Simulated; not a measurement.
# Sn2Na2Fe2, a composed functional: a self-consistent calculation at fixed positions

Program: an electronic-structure code (development build), plane waves with its own PAW datasets. The cell is a known structure type with other elements put in, at an estimated volume. It was generated, and needn't be a real material.

## Input

Lengths are in Å, energies in eV and positions fractional. Keys for the starting density, mixing and convergence are left out.

```yaml
crystal:
  lattice:
    - [1.684024, 2.916811, 0.0]
    - [-1.684024, 2.916811, 0.0]
    - [0.0, 0.0, 11.014365]
  atoms:
    - { symbol: Sn, position: [0.0, 0.0, 4.0e-05] }
    - { symbol: Sn, position: [0.0, 0.0, 0.50004] }
    - { symbol: Na, position: [0.3333, 0.3334, 0.2466] }
    - { symbol: Na, position: [0.6666, 0.6667, 0.7466] }
    - { symbol: Fe, position: [0.6667, 0.6666, 0.098] }
    - { symbol: Fe, position: [0.3334, 0.3333, 0.598] }
kpoints:
  mp_grid: { grid: [6, 6, 2], shift: [0.0, 0.0, 0.5] }
magnetization:
  spin_polarized: false
scf:
  occupations: { method: fermi_dirac }
  lower_state_search: "off"
hamiltonian:
  pseudopotentials: { kind: paw }
  xc: { exchange: rpw86, correlation: pbe }
basis:
  ecutwfc: 420
```

## Result

- Free energy: -24140.9313 eV per cell, -4023.4885 eV per atom (its zero depends on the PAW datasets)
- Energy extrapolated to zero smearing: -24140.7948 eV per cell
- Valence electrons: 78
- k-points at the start of the run: 21
- Spin: not polarised

Electrons near each atom are the smooth valence density's integral over a sphere (radii in Å: Sn 1.40, Na 1.40, Fe 1.40). The spheres may overlap, only waves up to 11 Å⁻¹ are summed, and the values aren't ionic charges.

| Atom | Electrons |
|---|---|
| Sn 1 | 12.88 |
| Sn 2 | 12.88 |
| Na 3 | 8.57 |
| Na 4 | 8.57 |
| Fe 5 | 16.41 |
| Fe 6 | 16.41 |

Long-wave Fourier components of the smooth valence density, as its integral over the cell times exp(-iG·r), in electrons:

| h k l | d, Å | Re | Im |
|---|---|---|---|
| 0 0 2 | 5.507 | 16.9 | -27.9 |
| 0 1 0 | 2.917 | -2.01 | 0.00 |
| 1 0 0 | 2.917 | -2.01 | 0.00 |
| 1 1 0 | 2.917 | -2.00 | 0.00 |
| 0 1 1 | 2.820 | -0.14 | 15.6 |
| 0 1 -1 | 2.820 | 0.13 | 15.5 |
| 1 0 1 | 2.820 | -0.13 | 15.5 |
| 1 0 -1 | 2.820 | 0.14 | 15.6 |
| 1 1 1 | 2.820 | 0.14 | -15.5 |
| 1 1 -1 | 2.820 | -0.14 | -15.5 |
| 0 0 4 | 2.754 | 10.9 | -12.7 |
| 0 1 2 | 2.578 | 16.7 | 10.1 |
| 0 1 -2 | 2.578 | 16.7 | -10.1 |
| 1 0 2 | 2.578 | 16.7 | 10.1 |

This state isn't known to be the ground state.
